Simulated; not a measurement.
# Cl6HfTe4, PBE: a self-consistent calculation at fixed positions

Program: an electronic-structure code (development build), plane waves with its own PAW datasets. The cell is strained, with displaced atoms. It was generated, and needn't be a real material.

## Input

Lengths are in Å, energies in eV and positions fractional. Keys for the starting density, mixing and convergence are left out.

```yaml
crystal:
  lattice:
    - [6.872557, -0.049436, 0.057938]
    - [0.585704, 6.62769, -0.019666]
    - [2.021048, 1.919313, 7.387378]
  atoms:
    - { symbol: Cl, position: [0.15109, 0.650191, 0.119636] }
    - { symbol: Cl, position: [0.872116, 0.335556, 0.909668] }
    - { symbol: Hf, position: [0.995352, 0.99825, 0.995305] }
    - { symbol: Cl, position: [0.214233, 0.028916, 0.691563] }
    - { symbol: Cl, position: [0.789435, 0.971876, 0.308795] }
    - { symbol: Cl, position: [0.294803, 0.121727, 0.08666] }
    - { symbol: Cl, position: [0.703665, 0.87582, 0.933561] }
    - { symbol: Te, position: [0.490645, 0.429368, 0.289021] }
    - { symbol: Te, position: [0.499921, 0.58328, 0.704886] }
    - { symbol: Te, position: [0.281896, 0.670206, 0.440694] }
    - { symbol: Te, position: [0.746939, 0.31854, 0.526501] }
kpoints:
  mp_grid: { grid: [3, 3, 3], shift: [0.5, 0.0, 0.5] }
magnetization:
  spin_polarized: false
scf:
  occupations: { method: fermi_dirac }
  lower_state_search: "off"
hamiltonian:
  pseudopotentials: { kind: paw }
  xc: pbe
basis:
  ecutwfc: 420
```

## Result

- Free energy: -50127.5806 eV per cell, -4557.0528 eV per atom (its zero depends on the PAW datasets)
- Energy extrapolated to zero smearing: -50127.5756 eV per cell
- Valence electrons: 132
- k-points at the start of the run: 14
- Spin: not polarised

Electrons near each atom are the smooth valence density's integral over a sphere (radii in Å: Cl 1.28, Hf 1.40, Te 1.40). The spheres may overlap, only waves up to 11 Å⁻¹ are summed, and the values aren't ionic charges.

| Atom | Electrons |
|---|---|
| Cl 1 | 6.23 |
| Cl 2 | 6.28 |
| Hf 3 | 23.95 |
| Cl 4 | 6.24 |
| Cl 5 | 6.24 |
| Cl 6 | 6.19 |
| Cl 7 | 6.23 |
| Te 8 | 14.12 |
| Te 9 | 13.96 |
| Te 10 | 14.13 |
| Te 11 | 13.94 |

Long-wave Fourier components of the smooth valence density, as its integral over the cell times exp(-iG·r), in electrons:

| h k l | d, Å | Re | Im |
|---|---|---|---|
| 0 0 1 | 7.377 | 5.42 | -3.89 |
| 1 0 0 | 6.632 | -0.43 | -0.48 |
| 0 1 0 | 6.421 | 0.35 | 0.48 |
| 1 0 1 | 5.691 | 26.5 | 1.76 |
| 0 1 1 | 5.585 | 36.7 | 3.16 |
| 1 1 1 | 4.770 | 14.8 | -0.04 |
| 1 1 0 | 4.644 | 60.0 | -0.84 |
| 1 -1 0 | 4.583 | 21.7 | 5.66 |
| 1 0 -1 | 4.413 | 38.4 | -1.23 |
| 0 1 -1 | 4.336 | 36.6 | -2.33 |
| 1 -1 -1 | 3.903 | 30.2 | -2.65 |
| 1 -1 1 | 3.883 | 25.2 | 0.80 |
| 0 0 2 | 3.689 | 19.5 | 3.18 |
| 1 0 2 | 3.633 | 26.3 | 6.48 |

This state isn't known to be the ground state.
